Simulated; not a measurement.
# Rb4Y4Ga4, r2SCAN: a self-consistent calculation at fixed positions

Program: an electronic-structure code (development build), plane waves with its own PAW datasets. The cell is a known structure type with other elements put in, at an estimated volume, with no exact symmetry. It was generated, and needn't be a real material.

## Input

Lengths are in Å, energies in eV and positions fractional. Keys for the starting density, mixing and convergence are left out.

```yaml
crystal:
  lattice:
    - [7.8515819, 0.04162889, 0.0447897]
    - [0.02832771, 5.37108726, -0.02346789]
    - [0.04908488, -0.03779394, 8.63280194]
  atoms:
    - { symbol: Rb, position: [0.572665, 0.253305, 0.162357] }
    - { symbol: Rb, position: [0.940644, 0.754338, 0.647015] }
    - { symbol: Rb, position: [0.070114, 0.246218, 0.323292] }
    - { symbol: Rb, position: [0.443556, 0.788877, 0.854413] }
    - { symbol: "Y", position: [0.201472, 0.243183, 0.946552] }
    - { symbol: "Y", position: [0.313141, 0.781621, 0.460637] }
    - { symbol: "Y", position: [0.677509, 0.268247, 0.541541] }
    - { symbol: "Y", position: [0.782022, 0.754626, 0.038955] }
    - { symbol: Ga, position: [0.584922, 0.227036, 0.833241] }
    - { symbol: Ga, position: [0.886125, 0.787705, 0.302919] }
    - { symbol: Ga, position: [0.129421, 0.199702, 0.650329] }
    - { symbol: Ga, position: [0.37715, 0.718075, 0.173646] }
kpoints:
  mp_grid: { grid: [3, 4, 2], shift: [0.5, 0.0, 0.0] }
magnetization:
  spin_polarized: false
scf:
  occupations: { method: fermi_dirac, width: 0.0544 }
  lower_state_search: "off"
hamiltonian:
  pseudopotentials: { kind: paw }
  xc: r2scan
basis:
  ecutwfc: 500
```

## Result

- Free energy: -43700.3623 eV per cell, -3641.6969 eV per atom (its zero depends on the PAW datasets)
- Energy extrapolated to zero smearing: -43700.2976 eV per cell
- Valence electrons: 132
- k-points at the start of the run: 14
- Spin: not polarised

Electrons near each atom are the smooth valence density's integral over a sphere (radii in Å: Rb 1.40, Y 1.40, Ga 1.40). The spheres may overlap, only waves up to 11 Å⁻¹ are summed, and the values aren't ionic charges.

| Atom | Electrons |
|---|---|
| Rb 1 | 7.61 |
| Rb 2 | 7.59 |
| Rb 3 | 7.59 |
| Rb 4 | 7.68 |
| Y 5 | 8.86 |
| Y 6 | 8.88 |
| Y 7 | 8.82 |
| Y 8 | 8.95 |
| Ga 9 | 12.15 |
| Ga 10 | 12.10 |
| Ga 11 | 12.07 |
| Ga 12 | 12.10 |

Long-wave Fourier components of the smooth valence density, as its integral over the cell times exp(-iG·r), in electrons:

| h k l | d, Å | Re | Im |
|---|---|---|---|
| 0 0 1 | 8.632 | 1.08 | -2.22 |
| 1 0 0 | 7.851 | -4.81 | -2.94 |
| 1 0 1 | 5.841 | -17.2 | -0.87 |
| 1 0 -1 | 5.775 | -22.0 | 5.50 |
| 0 1 0 | 5.371 | 8.84 | -0.17 |
| 0 1 -1 | 4.578 | -28.0 | -2.55 |
| 0 1 1 | 4.542 | 23.0 | 6.30 |
| 1 1 0 | 4.455 | 0.77 | 1.13 |
| 1 -1 0 | 4.411 | 6.14 | -3.48 |
| 0 0 2 | 4.316 | -8.58 | -2.74 |
| 1 1 -1 | 3.960 | -11.8 | 8.80 |
| 1 1 1 | 3.958 | -7.53 | -1.37 |
| 1 -1 1 | 3.950 | 11.4 | 1.76 |
| 2 0 0 | 3.925 | 0.66 | -1.81 |

This state isn't known to be the ground state.
